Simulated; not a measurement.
# C4B4Dy2, PBE: a self-consistent calculation at fixed positions

Program: an electronic-structure code (development build), plane waves with its own PAW datasets. The cell is disordered. It was generated, and needn't be a real material.

## Input

Lengths are in Å, energies in eV and positions fractional. Keys for the starting density, mixing and convergence are left out.

```yaml
crystal:
  lattice:
    - [5.399591, 0.198361, -0.138453]
    - [-0.132022, 4.581357, 0.572183]
    - [0.238757, -0.457568, 4.11417]
  atoms:
    - { symbol: C, position: [0.681695, 0.096036, 0.410108] }
    - { symbol: C, position: [0.14237, 0.472921, 0.513673] }
    - { symbol: C, position: [0.404406, 0.272201, 0.250516] }
    - { symbol: C, position: [0.394505, 0.023242, 0.553472] }
    - { symbol: B, position: [0.304136, 0.895483, 0.926527] }
    - { symbol: B, position: [0.110604, 0.937259, 0.40269] }
    - { symbol: B, position: [0.356566, 0.664974, 0.25969] }
    - { symbol: B, position: [0.878693, 0.653398, 0.386807] }
    - { symbol: Dy, position: [0.539495, 0.481645, 0.748453] }
    - { symbol: Dy, position: [0.874827, 0.980483, 0.911801] }
kpoints:
  mp_grid: { grid: [4, 4, 4], shift: [0.0, 0.0, 0.0] }
magnetization:
  spin_polarized: false
scf:
  occupations: { method: fermi_dirac }
  lower_state_search: "off"
hamiltonian:
  pseudopotentials: { kind: paw }
  xc: pbe
basis:
  ecutwfc: 420
```

## Result

- Free energy: -22818.3360 eV per cell, -2281.8336 eV per atom (its zero depends on the PAW datasets)
- Energy extrapolated to zero smearing: -22817.7668 eV per cell
- Valence electrons: 68
- k-points at the start of the run: 36
- Spin: not polarised

Electrons near each atom are the smooth valence density's integral over a sphere (radii in Å: C 1.06, B 1.15, Dy 1.40). The spheres may overlap, only waves up to 11 Å⁻¹ are summed, and the values aren't ionic charges.

| Atom | Electrons |
|---|---|
| C 1 | 3.76 |
| C 2 | 3.68 |
| C 3 | 3.79 |
| C 4 | 4.10 |
| B 5 | 3.03 |
| B 6 | 3.04 |
| B 7 | 3.16 |
| B 8 | 2.88 |
| Dy 9 | 18.48 |
| Dy 10 | 18.33 |

Long-wave Fourier components of the smooth valence density, as its integral over the cell times exp(-iG·r), in electrons:

| h k l | d, Å | Re | Im |
|---|---|---|---|
| 1 0 0 | 5.403 | -7.84 | 8.75 |
| 0 1 0 | 4.619 | 3.42 | 0.01 |
| 0 0 1 | 4.144 | 3.11 | 16.6 |
| 1 1 0 | 3.518 | 19.8 | 12.8 |
| 1 -1 0 | 3.503 | 19.7 | 1.07 |
| 1 0 1 | 3.334 | -0.99 | 1.42 |
| 1 0 -1 | 3.245 | 15.0 | 14.7 |
| 0 1 1 | 3.103 | 9.95 | -2.61 |
| 0 1 -1 | 3.067 | 10.4 | 7.95 |
| 1 1 1 | 2.719 | 9.07 | 19.6 |
| 2 0 0 | 2.701 | 8.83 | 8.29 |
| 1 -1 1 | 2.688 | 9.89 | 20.1 |
| 1 -1 -1 | 2.663 | 10.3 | -8.36 |
| 1 1 -1 | 2.647 | 8.89 | -9.30 |

This state isn't known to be the ground state.
